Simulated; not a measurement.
# MnGa6Ca2, PBE: a self-consistent calculation at fixed positions

Program: an electronic-structure code (development build), plane waves with its own PAW datasets. The cell is a known structure type with other elements put in, at an estimated volume. It was generated, and needn't be a real material.

## Input

Lengths are in Å, energies in eV and positions fractional. Keys for the starting density, mixing and convergence are left out.

```yaml
crystal:
  lattice:
    - [0.0, 4.401518, 4.401518]
    - [4.401518, 0.0, 4.401518]
    - [4.401518, 4.401518, 0.0]
  atoms:
    - { symbol: Mn, position: [0.5, 0.5, 0.5] }
    - { symbol: Ga, position: [0.7812, 0.2188, 0.2188] }
    - { symbol: Ga, position: [0.2188, 0.7812, 0.2188] }
    - { symbol: Ga, position: [0.2188, 0.7812, 0.7812] }
    - { symbol: Ga, position: [0.7812, 0.2188, 0.7812] }
    - { symbol: Ga, position: [0.2188, 0.2188, 0.7812] }
    - { symbol: Ga, position: [0.7812, 0.7812, 0.2188] }
    - { symbol: Ca, position: [0.25, 0.25, 0.25] }
    - { symbol: Ca, position: [0.75, 0.75, 0.75] }
kpoints:
  mp_grid: { grid: [4, 4, 4], shift: [0.0, 0.0, 0.0] }
magnetization:
  spin_polarized: false
scf:
  occupations: { method: cold, width: 0.0264 }
  lower_state_search: "off"
hamiltonian:
  pseudopotentials: { kind: paw }
  xc: pbe
basis:
  ecutwfc: 420
```

## Result

- Free energy: -30233.4698 eV per cell, -3359.2744 eV per atom (its zero depends on the PAW datasets)
- Energy extrapolated to zero smearing: -30233.4686 eV per cell
- Valence electrons: 113
- k-points at the start of the run: 8
- Spin: not polarised

Electrons near each atom are the smooth valence density's integral over a sphere (radii in Å: Mn 1.40, Ga 1.40, Ca 1.40). The spheres may overlap, only waves up to 11 Å⁻¹ are summed, and the values aren't ionic charges.

| Atom | Electrons |
|---|---|
| Mn 1 | 14.66 |
| Ga 2 | 12.08 |
| Ga 3 | 12.08 |
| Ga 4 | 12.08 |
| Ga 5 | 12.08 |
| Ga 6 | 12.08 |
| Ga 7 | 12.08 |
| Ca 8 | 8.54 |
| Ca 9 | 8.54 |

Long-wave Fourier components of the smooth valence density, as its integral over the cell times exp(-iG·r), in electrons:

| h k l | d, Å | Re | Im |
|---|---|---|---|
| 0 1 1 | 4.402 | 21.1 | 0.00 |
| 1 0 1 | 4.402 | 21.1 | 0.00 |
| 1 1 0 | 4.402 | 21.1 | 0.00 |
| 0 1 -1 | 3.112 | 6.44 | 0.00 |
| 1 0 -1 | 3.112 | 6.44 | 0.00 |
| 1 1 2 | 3.112 | 6.44 | 0.00 |
| 1 2 1 | 3.112 | 6.44 | 0.00 |
| 1 -1 0 | 3.112 | 6.44 | 0.00 |
| 2 1 1 | 3.112 | 6.44 | 0.00 |
| 0 1 2 | 2.654 | -12.4 | 0.00 |
| 0 2 1 | 2.654 | -12.4 | 0.00 |
| 1 0 2 | 2.654 | -12.4 | 0.00 |
| 1 1 -1 | 2.654 | -12.4 | 0.00 |
| 1 2 0 | 2.654 | -12.4 | 0.00 |

This state isn't known to be the ground state.
